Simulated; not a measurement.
# V2P2, r2SCAN: a self-consistent calculation at fixed positions

Program: an electronic-structure code (development build), plane waves with its own PAW datasets. The cell matches entry 9008921 of the Crystallography Open Database, at 1.015 times its volume per atom.

## Input

Lengths are in Å, energies in eV and positions fractional. Keys for the starting density, mixing and convergence are left out.

```yaml
crystal:
  lattice:
    - [3.19580177, 0.0, 0.0]
    - [-1.59790088, 2.76764473, 0.0]
    - [0.0, 0.0, 6.25090786]
  atoms:
    - { symbol: V, position: [0.0, 0.0, 0.0] }
    - { symbol: V, position: [0.0, 0.0, 0.5] }
    - { symbol: P, position: [0.33333, 0.66667, 0.25] }
    - { symbol: P, position: [0.66666, 0.33333, 0.75] }
kpoints:
  mp_grid: { grid: [6, 6, 3], shift: [0.0, 0.0, 0.0] }
magnetization:
  spin_polarized: false
scf:
  occupations: { method: fermi_dirac, width: 0.1284 }
hamiltonian:
  pseudopotentials: { kind: paw }
  xc: r2scan
basis:
  ecutwfc: 500
```

## Result

- Free energy: -7356.0223 eV per cell, -1839.0056 eV per atom (its zero depends on the PAW datasets)
- Energy extrapolated to zero smearing: -7355.9398 eV per cell
- Valence electrons: 36
- k-points at the start of the run: 14
- Spin: not polarised

Electrons near each atom are the smooth valence density's integral over a sphere (radii in Å: V 1.40, P 1.39). The spheres may overlap, only waves up to 11 Å⁻¹ are summed, and the values aren't ionic charges.

| Atom | Electrons |
|---|---|
| V 1 | 12.52 |
| V 2 | 12.52 |
| P 3 | 4.99 |
| P 4 | 4.99 |

Long-wave Fourier components of the smooth valence density, as its integral over the cell times exp(-iG·r), in electrons:

| h k l | d, Å | Re | Im |
|---|---|---|---|
| 0 0 2 | 3.126 | 13.2 | 0.00 |
| 0 1 0 | 2.768 | 14.2 | 0.00 |
| 1 -1 0 | 2.768 | 14.2 | 0.00 |
| 1 0 0 | 2.768 | 14.2 | 0.00 |
| 0 1 1 | 2.531 | 1.93 | 0.00 |
| 0 1 -1 | 2.531 | -1.93 | 0.00 |
| 1 0 1 | 2.531 | -1.93 | 0.00 |
| 1 0 -1 | 2.531 | 1.93 | 0.00 |
| 1 -1 1 | 2.531 | 1.93 | 0.00 |
| 1 -1 -1 | 2.531 | -1.93 | 0.00 |
| 0 1 2 | 2.072 | 12.2 | 0.00 |
| 0 1 -2 | 2.072 | 12.2 | 0.00 |
| 1 -1 2 | 2.072 | 12.2 | 0.00 |
| 1 -1 -2 | 2.072 | 12.2 | 0.00 |

This state isn't known to be the ground state.
